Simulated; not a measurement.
# Au2Ge4, a composed functional: a self-consistent calculation at fixed positions

Program: an electronic-structure code (development build), plane waves with its own PAW datasets. The cell is a known structure type with other elements put in, at an estimated volume. It was generated, and needn't be a real material.

## Input

Lengths are in Å, energies in eV and positions fractional. Keys for the starting density, mixing and convergence are left out.

```yaml
crystal:
  lattice:
    - [0.0, 0.0, 5.0183]
    - [3.252933, -3.252933, 2.50915]
    - [3.252933, 3.252933, -2.50915]
  atoms:
    - { symbol: Au, position: [0.25, 0.0, 0.0] }
    - { symbol: Au, position: [0.75, 0.0, 0.0] }
    - { symbol: Ge, position: [0.66, 0.5, 0.82] }
    - { symbol: Ge, position: [0.16, 0.18, 0.5] }
    - { symbol: Ge, position: [0.34, 0.5, 0.18] }
    - { symbol: Ge, position: [0.84, 0.82, 0.5] }
kpoints:
  mp_grid: { grid: [5, 4, 4], shift: [0.0, 0.5, 0.5] }
magnetization:
  spin_polarized: false
scf:
  occupations: { method: gaussian, width: 0.1118 }
  lower_state_search: "off"
hamiltonian:
  pseudopotentials: { kind: paw }
  xc: { exchange: b88, correlation: pbe }
basis:
  ecutwfc: 420
```

## Result

- Free energy: -43599.2833 eV per cell, -7266.5472 eV per atom (its zero depends on the PAW datasets)
- Energy extrapolated to zero smearing: -43599.2758 eV per cell
- Valence electrons: 94
- k-points at the start of the run: 26
- Spin: not polarised

Electrons near each atom are the smooth valence density's integral over a sphere (radii in Å: Au 1.40, Ge 1.40). The spheres may overlap, only waves up to 11 Å⁻¹ are summed, and the values aren't ionic charges.

| Atom | Electrons |
|---|---|
| Au 1 | 18.18 |
| Au 2 | 18.18 |
| Ge 3 | 12.78 |
| Ge 4 | 12.78 |
| Ge 5 | 12.78 |
| Ge 6 | 12.78 |

Long-wave Fourier components of the smooth valence density, as its integral over the cell times exp(-iG·r), in electrons:

| h k l | d, Å | Re | Im |
|---|---|---|---|
| 0 0 1 | 4.600 | 17.1 | 0.00 |
| 0 1 0 | 4.600 | 17.1 | 0.00 |
| 0 1 1 | 3.253 | 7.90 | 0.00 |
| 0 1 -1 | 3.253 | 7.90 | 0.00 |
| 1 0 1 | 2.517 | -26.4 | 0.00 |
| 1 0 -2 | 2.517 | 26.4 | 0.00 |
| 1 1 1 | 2.517 | 26.4 | 0.00 |
| 1 1 -2 | 2.517 | -26.4 | 0.00 |
| 1 2 0 | 2.517 | -26.4 | 0.00 |
| 1 2 -1 | 2.517 | 26.4 | 0.00 |
| 1 -1 0 | 2.517 | 26.4 | 0.00 |
| 1 -1 -1 | 2.517 | -26.4 | 0.00 |
| 2 1 -1 | 2.509 | 14.9 | 0.00 |
| 0 0 2 | 2.300 | 23.3 | 0.00 |

This state isn't known to be the ground state.
